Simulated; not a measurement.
# Hg2Pr2, PBE +U: a self-consistent calculation at fixed positions

Program: an electronic-structure code (development build), plane waves with its own PAW datasets. The cell is a known structure type with other elements put in, at an estimated volume. It was generated, and needn't be a real material.

## Input

Lengths are in Å, energies in eV and positions fractional. Keys for the starting density, mixing and convergence are left out.

```yaml
crystal:
  lattice:
    - [3.74953845, 3.74953845, 0.0]
    - [0.0, 3.74953845, 3.74953845]
    - [3.74953845, 0.0, 3.74953845]
  atoms:
    - { symbol: Hg, position: [0.0, 0.0, 0.0] }
    - { symbol: Hg, position: [0.5, 0.5, 0.5] }
    - { symbol: Pr, position: [0.25, 0.25, 0.25], spin: 2.0 }
    - { symbol: Pr, position: [0.75, 0.75, 0.75], spin: 2.0 }
kpoints:
  mp_grid: { grid: [4, 4, 4], shift: [0.0, 0.0, 0.0] }
magnetization:
  spin_polarized: true
scf:
  occupations: { method: fermi_dirac }
hamiltonian:
  pseudopotentials: { kind: paw }
  xc: pbe
  hubbard:
    projectors: all-electron-ortho-atomic
    sites: [{ species: Pr, l: f, u_eff: 2.45 }]
basis:
  ecutwfc: 420
```

## Result

- Free energy: -41496.8471 eV per cell, -10374.2118 eV per atom (its zero depends on the PAW datasets)
- Energy extrapolated to zero smearing: -41496.7617 eV per cell
- Valence electrons: 66
- k-points at the start of the run: 36 (the crystal's symmetry wasn't imposed)
- Spin: collinear
- Total spin moment of the cell: about 5.4 μB

Electrons near each atom are the smooth valence density's integral over a sphere (radii in Å: Hg 1.40, Pr 1.40). The spheres may overlap, only waves up to 11 Å⁻¹ are summed, and the values aren't ionic charges. The spin moments are the program's own, from other spheres that don't overlap.

| Atom | Electrons | Spin moment, μB |
|---|---|---|
| Hg 1 | 18.71 | 0.06 |
| Hg 2 | 18.71 | 0.06 |
| Pr 3 | 10.44 | 2.32 |
| Pr 4 | 10.44 | 2.32 |

Long-wave Fourier components of the smooth valence density, as its integral over the cell times exp(-iG·r), in electrons:

| h k l | d, Å | Re | Im |
|---|---|---|---|
| 1 0 1 | 3.749 | 14.7 | 0.00 |
| 1 1 0 | 3.749 | 14.7 | 0.00 |
| 0 1 1 | 3.749 | 14.7 | 0.00 |
| 0 1 -1 | 2.651 | 31.4 | 0.00 |
| 1 0 -1 | 2.651 | 31.4 | 0.00 |
| 1 1 2 | 2.651 | 31.4 | 0.00 |
| 1 2 1 | 2.651 | 31.4 | 0.00 |
| 1 -1 0 | 2.651 | 31.4 | 0.00 |
| 2 1 1 | 2.651 | 31.4 | 0.00 |
| 0 2 1 | 2.261 | 0.00 | -0.02 |
| 1 0 2 | 2.261 | 0.00 | 0.02 |
| 1 -1 1 | 2.261 | 0.00 | -0.02 |
| 2 0 1 | 2.261 | 0.00 | 0.02 |
| 2 1 2 | 2.261 | 0.00 | -0.02 |

This state isn't known to be the ground state. An open f shell has many self-consistent states, and a run often ends in a higher one.
